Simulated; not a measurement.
# HgTm, a composed functional: a self-consistent calculation at fixed positions

Program: an electronic-structure code (development build), plane waves with its own PAW datasets. The cell is a known structure type with other elements put in, then strained and with its atoms displaced. It was generated, and needn't be a real material.

## Input

Lengths are in Å, energies in eV and positions fractional. Keys for the starting density, mixing and convergence are left out.

```yaml
crystal:
  lattice:
    - [3.869558, 0.027966, 0.042258]
    - [0.027966, 3.798663, -0.031528]
    - [0.042258, -0.031528, 3.759832]
  atoms:
    - { symbol: Hg, position: [0.497662, 0.509578, 0.479402] }
    - { symbol: Tm, position: [0.988805, 0.006651, 0.988603] }
kpoints:
  mp_grid: { grid: [5, 5, 5], shift: [0.5, 0.5, 0.5] }
magnetization:
  spin_polarized: false
scf:
  occupations: { method: fermi_dirac, width: 0.0764 }
  lower_state_search: "off"
hamiltonian:
  pseudopotentials: { kind: paw }
  xc: { exchange: { slater: 0.17, b88: 0.83 }, correlation: pbe }
basis:
  ecutwfc: 420
```

## Result

- Free energy: -26670.1566 eV per cell, -13335.0783 eV per atom (its zero depends on the PAW datasets)
- Energy extrapolated to zero smearing: -26670.0226 eV per cell
- Valence electrons: 43
- k-points at the start of the run: 63
- Spin: not polarised

Electrons near each atom are the smooth valence density's integral over a sphere (radii in Å: Hg 1.40, Tm 1.40). The spheres may overlap, only waves up to 11 Å⁻¹ are summed, and the values aren't ionic charges.

| Atom | Electrons |
|---|---|
| Hg 1 | 18.61 |
| Tm 2 | 20.82 |

Long-wave Fourier components of the smooth valence density, as the integral over the cell of the density times exp(-iG·r), in electrons:

| h k l | d, Å | Re | Im |
|---|---|---|---|
| 1 0 0 | 3.869 | 2.89 | 1.04 |
| 0 1 0 | 3.798 | 2.96 | 0.15 |
| 0 0 1 | 3.759 | 3.03 | -0.64 |
| 1 1 0 | 2.731 | 26.3 | -0.10 |
| 1 0 1 | 2.726 | 26.1 | 3.75 |
| 0 1 -1 | 2.695 | 25.8 | -3.81 |
| 1 -1 0 | 2.690 | 25.9 | 2.50 |
| 1 0 -1 | 2.666 | 25.8 | -1.30 |
| 0 1 1 | 2.649 | 25.7 | 1.21 |
| 1 -1 1 | 2.217 | 3.93 | 0.54 |
| 1 1 1 | 2.213 | 3.93 | 0.54 |
| 1 1 -1 | 2.205 | 4.09 | 0.99 |
| 1 -1 -1 | 2.160 | 4.00 | 0.98 |
| 2 0 0 | 1.934 | 18.5 | 1.80 |

This state isn't known to be the ground state. Spin polarisation was switched off, and a magnetic state may lie much lower.
